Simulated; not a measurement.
# GeBaH6, LDA with spin-orbit coupling: a self-consistent calculation at fixed positions

Program: an electronic-structure code (development build), plane waves with its own PAW datasets. The cell is a known structure type with other elements put in, at an estimated volume. It was generated, and needn't be a real material.

## Input

Lengths are in Å, energies in eV and positions fractional. Keys for the starting density, mixing and convergence are left out.

```yaml
crystal:
  lattice:
    - [4.488039, 0.0, 0.0]
    - [-0.62617, 4.444144, 0.0]
    - [-0.62617, -0.720577, 4.385335]
  atoms:
    - { symbol: Ge, position: [0.0, 0.0, 0.0] }
    - { symbol: Ba, position: [0.5, 0.5, 0.5] }
    - { symbol: H, position: [0.741, 0.741, 0.086] }
    - { symbol: H, position: [0.086, 0.741, 0.741] }
    - { symbol: H, position: [0.741, 0.086, 0.741] }
    - { symbol: H, position: [0.259, 0.259, 0.914] }
    - { symbol: H, position: [0.259, 0.914, 0.259] }
    - { symbol: H, position: [0.914, 0.259, 0.259] }
kpoints:
  mp_grid: { grid: [4, 4, 4], shift: [0.0, 0.0, 0.0] }
magnetization:
  noncollinear: true
  spin_orbit: true
scf:
  occupations: { method: fermi_dirac }
hamiltonian:
  pseudopotentials: { kind: paw_fr }
  xc: lda
basis:
  ecutwfc: 420
```

## Result

- Free energy: -10094.4032 eV per cell, -1261.8004 eV per atom (its zero depends on the PAW datasets)
- Energy extrapolated to zero smearing: -10094.4018 eV per cell
- Valence electrons: 30
- k-points at the start of the run: 13
- Spin: spinor wavefunctions, with every site's spin moment under 0.01 μB

Electrons near each atom are the smooth valence density's integral over a sphere (radii in Å: Ge 1.40, Ba 1.40, H 0.66). The spheres may overlap, only waves up to 11 Å⁻¹ are summed, and the values aren't ionic charges.

| Atom | Electrons |
|---|---|
| Ge 1 | 13.64 |
| Ba 2 | 7.37 |
| H 3 | 0.68 |
| H 4 | 0.68 |
| H 5 | 0.68 |
| H 6 | 0.68 |
| H 7 | 0.68 |
| H 8 | 0.68 |

Long-wave Fourier components of the smooth valence density, as its integral over the cell times exp(-iG·r), in electrons:

| h k l | d, Å | Re | Im |
|---|---|---|---|
| 0 1 0 | 4.385 | 6.99 | 0.00 |
| 0 0 1 | 4.385 | 6.99 | 0.00 |
| 1 0 0 | 4.385 | 6.99 | 0.00 |
| 0 1 -1 | 3.388 | 14.3 | 0.00 |
| 1 -1 0 | 3.388 | 14.3 | 0.00 |
| 1 0 -1 | 3.388 | 14.3 | 0.00 |
| 1 1 0 | 2.877 | 12.4 | 0.00 |
| 0 1 1 | 2.877 | 12.4 | 0.00 |
| 1 0 1 | 2.877 | 12.4 | 0.00 |
| 1 1 -1 | 2.681 | 7.50 | 0.00 |
| 1 -1 1 | 2.681 | 7.50 | 0.00 |
| 1 -1 -1 | 2.681 | 7.50 | 0.00 |
| 1 1 1 | 2.200 | 3.38 | 0.00 |
| 0 2 0 | 2.193 | 7.74 | 0.00 |

This state isn't known to be the ground state.
